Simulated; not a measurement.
# Bi2Fe4O8, a composed functional: a self-consistent calculation at fixed positions

Program: an electronic-structure code (development build), plane waves with its own PAW datasets. The cell is a known structure type with other elements put in, at an estimated volume. It was generated, and needn't be a real material.

## Input

Lengths are in Å, energies in eV and positions fractional. Keys for the starting density, mixing and convergence are left out.

```yaml
crystal:
  lattice:
    - [-8.27433957, 0.0, 0.0]
    - [0.0, 0.0, 4.95990792]
    - [0.0, 4.51674504, 2.47995446]
  atoms:
    - { symbol: Bi, position: [0.75, 0.9704, 0.0598] }
    - { symbol: Bi, position: [0.25, 0.0302, 0.9402] }
    - { symbol: Fe, position: [0.9459, 0.361, 0.3434] }
    - { symbol: Fe, position: [0.0541, 0.7044, 0.6566] }
    - { symbol: Fe, position: [0.5541, 0.361, 0.3434] }
    - { symbol: Fe, position: [0.4459, 0.7044, 0.6566] }
    - { symbol: O, position: [0.9436, 0.9969, 0.3816] }
    - { symbol: O, position: [0.0564, 0.3785, 0.6184] }
    - { symbol: O, position: [0.5564, 0.9969, 0.3816] }
    - { symbol: O, position: [0.4436, 0.3785, 0.6184] }
    - { symbol: O, position: [0.0, 0.6412, 0.0] }
    - { symbol: O, position: [0.5, 0.6412, 0.0] }
    - { symbol: O, position: [0.75, 0.4678, 0.3698] }
    - { symbol: O, position: [0.25, 0.8376, 0.6302] }
kpoints:
  mp_grid: { grid: [2, 4, 4], shift: [0.5, 0.0, 0.0] }
magnetization:
  spin_polarized: false
scf:
  occupations: { method: fermi_dirac, width: 0.048 }
  lower_state_search: "off"
hamiltonian:
  pseudopotentials: { kind: paw }
  xc: { exchange: pbe, correlation: pbe }
basis:
  ecutwfc: 420
```

## Result

- Free energy: -47244.1848 eV per cell, -3374.5846 eV per atom (its zero depends on the PAW datasets)
- Energy extrapolated to zero smearing: -47244.1429 eV per cell
- Valence electrons: 142
- k-points at the start of the run: 7
- Spin: not polarised

Electrons near each atom are the smooth valence density's integral over a sphere (radii in Å: Bi 1.40, Fe 1.40, O 0.95). The spheres may overlap, only waves up to 11 Å⁻¹ are summed, and the values aren't ionic charges.

| Atom | Electrons |
|---|---|
| Bi 1 | 12.67 |
| Bi 2 | 12.67 |
| Fe 3 | 18.19 |
| Fe 4 | 18.19 |
| Fe 5 | 18.19 |
| Fe 6 | 18.19 |
| O 7 | 5.81 |
| O 8 | 5.81 |
| O 9 | 5.81 |
| O 10 | 5.81 |
| O 11 | 5.81 |
| O 12 | 5.81 |
| O 13 | 5.82 |
| O 14 | 5.82 |

Long-wave Fourier components of the smooth valence density, as its integral over the cell times exp(-iG·r), in electrons:

| h k l | d, Å | Re | Im |
|---|---|---|---|
| 0 0 1 | 4.517 | -21.9 | 0.00 |
| 0 1 0 | 4.348 | -10.0 | 9.56 |
| 0 1 1 | 4.348 | -10.0 | 9.56 |
| 2 0 0 | 4.137 | 35.9 | 0.00 |
| 1 0 1 | 3.965 | 33.7 | 0.00 |
| 1 0 -1 | 3.965 | -33.7 | 0.00 |
| 1 1 0 | 3.849 | 13.9 | -4.57 |
| 1 1 1 | 3.849 | -13.9 | 4.57 |
| 1 -1 0 | 3.849 | -13.9 | -4.57 |
| 1 -1 -1 | 3.849 | 13.9 | 4.57 |
| 2 0 1 | 3.051 | -29.5 | 0.00 |
| 2 0 -1 | 3.051 | -29.5 | 0.00 |
| 2 1 0 | 2.997 | -33.4 | 2.88 |
| 2 1 1 | 2.997 | -33.4 | 2.88 |

This state isn't known to be the ground state.
